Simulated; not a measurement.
# CrCaS6, PBE: a self-consistent calculation at fixed positions

Program: an electronic-structure code (development build), plane waves with its own PAW datasets. The cell is a known structure type with other elements put in, at an estimated volume. It was generated, and needn't be a real material.

## Input

Lengths are in Å, energies in eV and positions fractional. Keys for the starting density, mixing and convergence are left out.

```yaml
crystal:
  lattice:
    - [3.135826, 5.431407, 0.0]
    - [-3.135826, 5.431407, 0.0]
    - [0.0, -3.620938, 5.544899]
  atoms:
    - { symbol: Cr, position: [0.0, 0.0, 0.0] }
    - { symbol: Ca, position: [0.5, 0.5, 0.5] }
    - { symbol: S, position: [0.22, 0.63, 0.775] }
    - { symbol: S, position: [0.925, 0.22, 0.775] }
    - { symbol: S, position: [0.63, 0.925, 0.775] }
    - { symbol: S, position: [0.78, 0.37, 0.225] }
    - { symbol: S, position: [0.075, 0.78, 0.225] }
    - { symbol: S, position: [0.37, 0.075, 0.225] }
kpoints:
  mp_grid: { grid: [4, 4, 3], shift: [0.5, 0.5, 0.5] }
magnetization:
  spin_polarized: false
scf:
  occupations: { method: fermi_dirac }
  lower_state_search: "off"
hamiltonian:
  pseudopotentials: { kind: paw }
  xc: pbe
basis:
  ecutwfc: 420
```

## Result

- Free energy: -10606.5440 eV per cell, -1325.8180 eV per atom (its zero depends on the PAW datasets)
- Energy extrapolated to zero smearing: -10606.3307 eV per cell
- Valence electrons: 60
- k-points at the start of the run: 24
- Spin: not polarised

Electrons near each atom are the smooth valence density's integral over a sphere (radii in Å: Cr 1.40, Ca 1.40, S 1.32). The spheres may overlap, only waves up to 11 Å⁻¹ are summed, and the values aren't ionic charges.

| Atom | Electrons |
|---|---|
| Cr 1 | 14.18 |
| Ca 2 | 8.61 |
| S 3 | 5.12 |
| S 4 | 5.13 |
| S 5 | 5.12 |
| S 6 | 5.12 |
| S 7 | 5.13 |
| S 8 | 5.12 |

Long-wave Fourier components of the smooth valence density, as its integral over the cell times exp(-iG·r), in electrons:

| h k l | d, Å | Re | Im |
|---|---|---|---|
| 0 0 1 | 5.545 | 8.53 | 0.00 |
| 0 1 0 | 5.163 | 7.67 | 0.00 |
| 1 0 0 | 5.163 | 7.67 | 0.00 |
| 1 1 -1 | 5.163 | 7.67 | 0.00 |
| 0 1 -1 | 4.548 | 20.9 | 0.00 |
| 1 0 -1 | 4.548 | 20.9 | 0.00 |
| 1 1 0 | 4.548 | 20.9 | 0.00 |
| 0 1 1 | 3.302 | 15.1 | 0.00 |
| 1 0 1 | 3.302 | 15.1 | 0.00 |
| 1 1 -2 | 3.302 | 15.1 | 0.00 |
| 1 2 -1 | 3.136 | 7.72 | 0.00 |
| 1 -1 0 | 3.136 | 7.72 | 0.00 |
| 2 1 -1 | 3.136 | 7.73 | 0.00 |
| 0 1 -2 | 2.837 | 2.14 | 0.00 |

This state isn't known to be the ground state.
